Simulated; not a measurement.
# Tl2MnSnYb4, PBE: a self-consistent calculation at fixed positions

Program: an electronic-structure code (development build), plane waves with its own PAW datasets. The cell is a known structure type with other elements put in, then strained and with its atoms displaced. It was generated, and needn't be a real material.

## Input

Lengths are in Å, energies in eV and positions fractional. Keys for the starting density, mixing and convergence are left out.

```yaml
crystal:
  lattice:
    - [-4.183441, 4.088195, 3.484566]
    - [4.146854, -4.049332, 3.394865]
    - [4.070174, 3.936065, -3.438363]
  atoms:
    - { symbol: Tl, position: [0.465317, 0.953246, 0.480723] }
    - { symbol: Tl, position: [0.000873, 0.500633, 0.486969] }
    - { symbol: Mn, position: [0.471058, 0.490811, 0.958492] }
    - { symbol: Sn, position: [0.999465, 0.008113, 0.020791] }
    - { symbol: Yb, position: [0.40249, 0.448211, 0.347833] }
    - { symbol: Yb, position: [0.565287, 0.912735, 0.944213] }
    - { symbol: Yb, position: [0.071764, 0.065074, 0.613255] }
    - { symbol: Yb, position: [0.95623, 0.568423, 0.017657] }
kpoints:
  mp_grid: { grid: [4, 4, 3], shift: [0.5, 0.0, 0.0] }
magnetization:
  spin_polarized: false
scf:
  occupations: { method: fermi_dirac }
  lower_state_search: "off"
hamiltonian:
  pseudopotentials: { kind: paw }
  xc: pbe
basis:
  ecutwfc: 420
```

## Result

- Free energy: -87988.3297 eV per cell, -10998.5412 eV per atom (its zero depends on the PAW datasets)
- Energy extrapolated to zero smearing: -87988.0299 eV per cell
- Valence electrons: 151
- k-points at the start of the run: 24
- Spin: not polarised

Electrons near each atom are the smooth valence density's integral over a sphere (radii in Å: Tl 1.40, Mn 1.40, Sn 1.40, Yb 1.40). The spheres may overlap, only waves up to 11 Å⁻¹ are summed, and the values aren't ionic charges.

| Atom | Electrons |
|---|---|
| Tl 1 | 11.37 |
| Tl 2 | 11.33 |
| Mn 3 | 14.31 |
| Sn 4 | 12.59 |
| Yb 5 | 22.15 |
| Yb 6 | 22.20 |
| Yb 7 | 22.07 |
| Yb 8 | 22.04 |

Long-wave Fourier components of the smooth valence density, as its integral over the cell times exp(-iG·r), in electrons:

| h k l | d, Å | Re | Im |
|---|---|---|---|
| 1 -1 0 | 5.821 | 17.0 | 11.9 |
| 0 0 1 | 5.661 | 16.1 | 1.22 |
| 1 0 -1 | 5.301 | 1.91 | 14.3 |
| 1 0 0 | 5.251 | 1.35 | -11.7 |
| 0 1 0 | 5.247 | -3.94 | 6.24 |
| 0 1 -1 | 5.193 | -3.76 | -6.86 |
| 1 -1 -1 | 4.107 | -7.75 | 2.23 |
| 1 -1 1 | 4.011 | -11.9 | 0.20 |
| 1 1 -1 | 3.439 | -34.4 | 10.3 |
| 2 -1 -1 | 3.277 | -12.5 | -36.7 |
| 2 -1 0 | 3.240 | -3.41 | -54.3 |
| 1 -2 0 | 3.237 | 3.38 | 42.3 |
| 1 0 -2 | 3.206 | 10.5 | 58.7 |
| 1 -2 1 | 3.201 | -5.47 | 43.2 |

This state isn't known to be the ground state.
